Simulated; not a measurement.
# Si4Nb4Ir4, PBE: a self-consistent calculation at fixed positions

Program: an electronic-structure code (development build), plane waves with its own PAW datasets. The cell is strained, with displaced atoms. It was generated, and needn't be a real material.

## Input

Lengths are in Å, energies in eV and positions fractional. Keys for the starting density, mixing and convergence are left out.

```yaml
crystal:
  lattice:
    - [6.552869, 0.02996, -0.061944]
    - [0.017729, 3.788622, 0.074965]
    - [-0.070292, 0.143756, 7.348001]
  atoms:
    - { symbol: Si, position: [0.72593, 0.244271, 0.369264] }
    - { symbol: Si, position: [0.759651, 0.718162, 0.862862] }
    - { symbol: Si, position: [0.202066, 0.262862, 0.10858] }
    - { symbol: Si, position: [0.283786, 0.74191, 0.647299] }
    - { symbol: Nb, position: [0.95221, 0.246526, 0.699884] }
    - { symbol: Nb, position: [0.525658, 0.734728, 0.176435] }
    - { symbol: Nb, position: [0.497067, 0.234548, 0.846521] }
    - { symbol: Nb, position: [0.032905, 0.761815, 0.314368] }
    - { symbol: Ir, position: [0.37056, 0.226449, 0.442346] }
    - { symbol: Ir, position: [0.158, 0.741188, 0.946523] }
    - { symbol: Ir, position: [0.847697, 0.29143, 0.063141] }
    - { symbol: Ir, position: [0.657429, 0.746874, 0.578646] }
kpoints:
  mp_grid: { grid: [3, 5, 3], shift: [0.5, 0.0, 0.0] }
magnetization:
  spin_polarized: false
scf:
  occupations: { method: fermi_dirac }
  lower_state_search: "off"
hamiltonian:
  pseudopotentials: { kind: paw }
  xc: pbe
basis:
  ecutwfc: 420
```

## Result

- Free energy: -68501.1361 eV per cell, -5708.4280 eV per atom (its zero depends on the PAW datasets)
- Energy extrapolated to zero smearing: -68501.0514 eV per cell
- Valence electrons: 136
- k-points at the start of the run: 23
- Spin: not polarised

Electrons near each atom are the smooth valence density's integral over a sphere (radii in Å: Si 1.40, Nb 1.40, Ir 1.40). The spheres may overlap, only waves up to 11 Å⁻¹ are summed, and the values aren't ionic charges.

| Atom | Electrons |
|---|---|
| Si 1 | 4.09 |
| Si 2 | 4.68 |
| Si 3 | 4.51 |
| Si 4 | 3.92 |
| Nb 5 | 11.35 |
| Nb 6 | 11.30 |
| Nb 7 | 11.44 |
| Nb 8 | 11.25 |
| Ir 9 | 16.16 |
| Ir 10 | 16.50 |
| Ir 11 | 16.49 |
| Ir 12 | 16.41 |

Long-wave Fourier components of the smooth valence density, as the integral over the cell of the density times exp(-iG·r), in electrons:

| h k l | d, Å | Re | Im |
|---|---|---|---|
| 0 0 1 | 7.343 | 4.85 | 1.14 |
| 1 0 0 | 6.552 | -2.36 | 4.11 |
| 1 0 -1 | 4.936 | 18.0 | -0.58 |
| 1 0 1 | 4.842 | 10.6 | -1.84 |
| 0 1 0 | 3.786 | -1.98 | 0.44 |
| 0 0 2 | 3.671 | 12.2 | -0.76 |
| 0 1 1 | 3.421 | 1.03 | 0.30 |
| 0 1 -1 | 3.312 | -11.0 | -1.43 |
| 1 1 0 | 3.292 | 0.92 | -2.24 |
| 2 0 0 | 3.276 | 9.31 | -0.18 |
| 1 -1 0 | 3.264 | -5.52 | -4.53 |
| 1 0 -2 | 3.229 | -26.0 | -2.41 |
| 1 0 2 | 3.177 | 19.2 | -4.38 |
| 1 -1 -1 | 3.032 | -22.8 | 1.13 |

This state isn't known to be the ground state.
